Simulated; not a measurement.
# Mg4I7, PBE: a self-consistent calculation at fixed positions

Program: an electronic-structure code (development build), plane waves with its own PAW datasets. The cell is a crystal's, with a point defect. It was generated, and needn't be a real material.

## Input

Lengths are in Å, energies in eV and positions fractional. Keys for the starting density, mixing and convergence are left out.

```yaml
crystal:
  lattice:
    - [8.324584, 0.01103, 0.05233]
    - [-4.15274, 7.003879, 0.093064]
    - [0.043482, 0.114395, 6.624887]
  atoms:
    - { symbol: Mg, position: [0.987076, 0.989935, 0.974724] }
    - { symbol: Mg, position: [0.995193, 0.512423, 0.019532] }
    - { symbol: Mg, position: [0.503218, 0.009195, 0.978131] }
    - { symbol: Mg, position: [0.516367, 0.459948, 0.988413] }
    - { symbol: I, position: [0.128742, 0.304189, 0.230456] }
    - { symbol: I, position: [0.222906, 0.867688, 0.245047] }
    - { symbol: I, position: [0.688502, 0.369521, 0.268459] }
    - { symbol: I, position: [0.692961, 0.886393, 0.29777] }
    - { symbol: I, position: [0.352872, 0.169125, 0.756656] }
    - { symbol: I, position: [0.83253, 0.179635, 0.717716] }
    - { symbol: I, position: [0.822828, 0.663303, 0.726692] }
kpoints:
  mp_grid: { grid: [3, 3, 3], shift: [0.0, 0.5, 0.0] }
magnetization:
  spin_polarized: true
scf:
  occupations: { method: fermi_dirac }
hamiltonian:
  pseudopotentials: { kind: paw }
  xc: pbe
total_charge: 2
basis:
  ecutwfc: 420
```

## Result

- Free energy: -60305.4697 eV per cell, -5482.3154 eV per atom (its zero depends on the PAW datasets)
- Energy extrapolated to zero smearing: -60305.3672 eV per cell
- Valence electrons: 157
- k-points at the start of the run: 14
- Spin: collinear, with every site's spin moment under 0.01 μB

Electrons near each atom are the smooth valence density's integral over a sphere (radii in Å: Mg 1.40, I 1.40). The spheres may overlap, only waves up to 11 Å⁻¹ are summed, and the values aren't ionic charges.

| Atom | Electrons |
|---|---|
| Mg 1 | 8.73 |
| Mg 2 | 8.73 |
| Mg 3 | 8.84 |
| Mg 4 | 8.85 |
| I 5 | 15.05 |
| I 6 | 15.07 |
| I 7 | 15.10 |
| I 8 | 14.97 |
| I 9 | 15.16 |
| I 10 | 15.04 |
| I 11 | 15.07 |

Long-wave Fourier components of the smooth valence density, as its integral over the cell times exp(-iG·r), in electrons:

| h k l | d, Å | Re | Im |
|---|---|---|---|
| 1 0 0 | 7.164 | 7.22 | 19.3 |
| 1 -1 0 | 7.149 | 1.59 | -16.7 |
| 0 1 0 | 7.006 | 12.6 | -19.9 |
| 0 0 1 | 6.622 | 26.9 | -12.6 |
| 1 0 1 | 4.933 | -10.9 | -8.45 |
| 0 1 1 | 4.897 | 6.94 | -1.02 |
| 1 -1 -1 | 4.874 | -14.2 | -16.8 |
| 1 -1 1 | 4.842 | 14.3 | 4.00 |
| 1 0 -1 | 4.795 | 12.2 | -10.3 |
| 0 1 -1 | 4.732 | -10.4 | -7.05 |
| 2 -1 0 | 4.162 | -10.5 | 15.6 |
| 1 1 0 | 4.077 | -12.8 | -7.35 |
| 1 -2 0 | 4.069 | -13.2 | 11.9 |
| 2 0 0 | 3.582 | -14.9 | -0.98 |

This state isn't known to be the ground state.
